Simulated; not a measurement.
# F6KRb2Bi, r2SCAN: a self-consistent calculation at fixed positions

Program: an electronic-structure code (development build), plane waves with its own PAW datasets. The cell is strained, with displaced atoms. It was generated, and needn't be a real material.

## Input

Lengths are in Å, energies in eV and positions fractional. Keys for the starting density, mixing and convergence are left out.

```yaml
crystal:
  lattice:
    - [0.286343, 4.43893, 4.446408]
    - [4.71297, 0.016885, 4.715867]
    - [4.718913, 4.714332, 0.010941]
  atoms:
    - { symbol: F, position: [0.76371, 0.235899, 0.234231] }
    - { symbol: F, position: [0.222878, 0.781378, 0.255642] }
    - { symbol: F, position: [0.214592, 0.795767, 0.77003] }
    - { symbol: F, position: [0.760659, 0.226865, 0.777845] }
    - { symbol: F, position: [0.254889, 0.239351, 0.730587] }
    - { symbol: F, position: [0.759381, 0.772763, 0.267165] }
    - { symbol: K, position: [0.491605, 0.521405, 0.489814] }
    - { symbol: Rb, position: [0.248835, 0.224779, 0.274995] }
    - { symbol: Rb, position: [0.741225, 0.714587, 0.768176] }
    - { symbol: Bi, position: [0.970031, 0.001721, 0.008515] }
kpoints:
  mp_grid: { grid: [4, 4, 4], shift: [0.5, 0.5, 0.0] }
magnetization:
  spin_polarized: false
scf:
  occupations: { method: fermi_dirac }
  lower_state_search: "off"
hamiltonian:
  pseudopotentials: { kind: paw }
  xc: r2scan
basis:
  ecutwfc: 500
```

## Result

- Free energy: -25377.2661 eV per cell, -2537.7266 eV per atom (its zero depends on the PAW datasets)
- Energy extrapolated to zero smearing: -25377.2661 eV per cell
- Valence electrons: 84
- k-points at the start of the run: 32
- Spin: not polarised

Electrons near each atom are the smooth valence density's integral over a sphere (radii in Å: F 0.96, K 1.40, Rb 1.40, Bi 1.40). The spheres may overlap, only waves up to 11 Å⁻¹ are summed, and the values aren't ionic charges.

| Atom | Electrons |
|---|---|
| F 1 | 6.76 |
| F 2 | 6.74 |
| F 3 | 6.79 |
| F 4 | 6.78 |
| F 5 | 6.72 |
| F 6 | 6.79 |
| K 7 | 8.00 |
| Rb 8 | 7.44 |
| Rb 9 | 7.44 |
| Bi 10 | 13.08 |

Long-wave Fourier components of the smooth valence density, as its integral over the cell times exp(-iG·r), in electrons:

| h k l | d, Å | Re | Im |
|---|---|---|---|
| 1 1 1 | 5.394 | 10.6 | 1.09 |
| 0 0 1 | 5.377 | 4.96 | -1.17 |
| 0 1 0 | 5.367 | 10.2 | 0.33 |
| 1 0 0 | 4.960 | 7.45 | 1.79 |
| 1 1 0 | 4.563 | 18.4 | -0.40 |
| 0 1 1 | 4.559 | 18.4 | -2.54 |
| 1 0 1 | 4.555 | 18.3 | 4.37 |
| 1 1 2 | 3.335 | 11.8 | 2.41 |
| 1 2 1 | 3.334 | 12.7 | 4.27 |
| 0 1 -1 | 3.324 | 11.6 | 0.92 |
| 2 1 1 | 3.132 | 11.0 | 5.58 |
| 1 0 -1 | 3.127 | 10.9 | 4.83 |
| 1 -1 0 | 3.120 | 11.8 | -1.53 |
| 1 2 2 | 2.836 | 0.84 | 1.11 |

This state isn't known to be the ground state.
